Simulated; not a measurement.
# Ge2CeCo2, PBE: a self-consistent calculation at fixed positions

Program: an electronic-structure code (development build), plane waves with its own PAW datasets. The cell is a known structure type with other elements put in, then strained and with its atoms displaced. It was generated, and needn't be a real material.

## Input

Lengths are in Å, energies in eV and positions fractional. Keys for the starting density, mixing and convergence are left out.

```yaml
crystal:
  lattice:
    - [0.057499, 4.119846, 0.017326]
    - [4.002093, 0.057499, 0.094461]
    - [1.913152, 2.067277, -4.926903]
  atoms:
    - { symbol: Ge, position: [0.374643, 0.372603, 0.244137] }
    - { symbol: Ge, position: [0.627066, 0.606599, 0.77502] }
    - { symbol: Ce, position: [0.003605, 0.994878, 0.996224] }
    - { symbol: Co, position: [0.745239, 0.273447, 0.478758] }
    - { symbol: Co, position: [0.244534, 0.753711, 0.508619] }
kpoints:
  mp_grid: { grid: [5, 5, 4], shift: [0.5, 0.5, 0.5] }
magnetization:
  spin_polarized: false
scf:
  occupations: { method: fermi_dirac, width: 0.0399 }
  lower_state_search: "off"
hamiltonian:
  pseudopotentials: { kind: paw }
  xc: pbe
basis:
  ecutwfc: 420
```

## Result

- Free energy: -25420.2142 eV per cell, -5084.0428 eV per atom (its zero depends on the PAW datasets)
- Energy extrapolated to zero smearing: -25420.1937 eV per cell
- Valence electrons: 74
- k-points at the start of the run: 50
- Spin: not polarised

Electrons near each atom are the smooth valence density's integral over a sphere (radii in Å: Ge 1.40, Ce 1.40, Co 1.39). The spheres may overlap, only waves up to 11 Å⁻¹ are summed, and the values aren't ionic charges.

| Atom | Electrons |
|---|---|
| Ge 1 | 13.42 |
| Ge 2 | 13.34 |
| Ce 3 | 9.41 |
| Co 4 | 16.75 |
| Co 5 | 16.75 |

Long-wave Fourier components of the smooth valence density, as its integral over the cell times exp(-iG·r), in electrons:

| h k l | d, Å | Re | Im |
|---|---|---|---|
| 0 0 1 | 4.979 | -19.5 | -1.14 |
| 1 0 0 | 3.816 | -8.84 | -0.05 |
| 1 0 1 | 3.796 | -7.95 | 1.30 |
| 0 1 0 | 3.771 | -11.5 | -0.70 |
| 0 1 1 | 3.651 | -10.6 | 0.30 |
| 1 1 1 | 2.910 | -1.60 | 0.47 |
| 1 -1 0 | 2.829 | -1.63 | -4.43 |
| 0 1 -1 | 2.615 | 17.6 | 0.91 |
| 1 0 -1 | 2.594 | 12.5 | 0.48 |
| 1 0 2 | 2.575 | 8.68 | -1.62 |
| 1 1 0 | 2.556 | 26.9 | -1.14 |
| 0 1 2 | 2.497 | 16.2 | -0.33 |
| 1 -1 1 | 2.490 | 27.7 | 3.07 |
| 0 0 2 | 2.489 | 8.25 | 3.96 |

This state isn't known to be the ground state.
